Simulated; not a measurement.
# Cr2Cl4, r2SCAN: a self-consistent calculation at fixed positions

Program: an electronic-structure code (development build), plane waves with its own PAW datasets. The cell is disordered. It was generated, and needn't be a real material.

## Input

Lengths are in Å, energies in eV and positions fractional. Keys for the starting density, mixing and convergence are left out.

```yaml
crystal:
  lattice:
    - [5.077337, -0.830024, 0.908003]
    - [0.419219, 5.509348, -0.054228]
    - [0.9299, 0.752007, 5.350677]
  atoms:
    - { symbol: Cr, position: [0.776415, 0.630505, 0.685562], spin: 3.0 }
    - { symbol: Cr, position: [0.204243, 0.212742, 0.459191], spin: 3.0 }
    - { symbol: Cl, position: [0.544884, 0.090252, 0.840204] }
    - { symbol: Cl, position: [0.113754, 0.716542, 0.031385] }
    - { symbol: Cl, position: [0.466786, 0.745376, 0.310938] }
    - { symbol: Cl, position: [0.951578, 0.229585, 0.032157] }
kpoints:
  mp_grid: { grid: [4, 4, 4], shift: [0.5, 0.0, 0.0] }
magnetization:
  spin_polarized: true
scf:
  occupations: { method: fermi_dirac }
hamiltonian:
  pseudopotentials: { kind: paw }
  xc: r2scan
basis:
  ecutwfc: 500
```

## Result

- Free energy: -11099.7527 eV per cell, -1849.9588 eV per atom (its zero depends on the PAW datasets)
- Energy extrapolated to zero smearing: -11099.6805 eV per cell
- Valence electrons: 56
- k-points at the start of the run: 32
- Spin: collinear
- Total spin moment of the cell: about 8.1 μB

Electrons near each atom are the smooth valence density's integral over a sphere (radii in Å: Cr 1.40, Cl 1.28). The spheres may overlap, only waves up to 11 Å⁻¹ are summed, and the values aren't ionic charges. The spin moments are the program's own, from other spheres that don't overlap.

| Atom | Electrons | Spin moment, μB |
|---|---|---|
| Cr 1 | 12.47 | 4.17 |
| Cr 2 | 12.48 | 4.22 |
| Cl 3 | 6.13 | -0.19 |
| Cl 4 | 6.10 | -0.37 |
| Cl 5 | 6.14 | -0.10 |
| Cl 6 | 6.11 | -0.29 |

Long-wave Fourier components of the smooth valence density, as the integral over the cell of the density times exp(-iG·r), in electrons:

| h k l | d, Å | Re | Im |
|---|---|---|---|
| 0 1 0 | 5.418 | -1.20 | -0.29 |
| 0 0 1 | 5.126 | -4.17 | 5.14 |
| 1 0 0 | 4.915 | 3.92 | -1.22 |
| 1 0 1 | 4.330 | -11.2 | 5.04 |
| 0 1 1 | 4.103 | -0.94 | 0.01 |
| 1 -1 0 | 3.920 | 7.23 | -2.73 |
| 0 1 -1 | 3.433 | 5.53 | 7.50 |
| 1 1 1 | 3.429 | 10.9 | 0.68 |
| 1 1 0 | 3.413 | -15.1 | -11.5 |
| 1 -1 1 | 3.339 | -5.18 | 3.11 |
| 1 0 -1 | 3.077 | 15.0 | 4.85 |
| 1 -1 -1 | 2.929 | -26.8 | 0.62 |
| 0 2 0 | 2.709 | -15.9 | -17.6 |
| 1 0 2 | 2.660 | 18.5 | -20.2 |

This state isn't known to be the ground state.
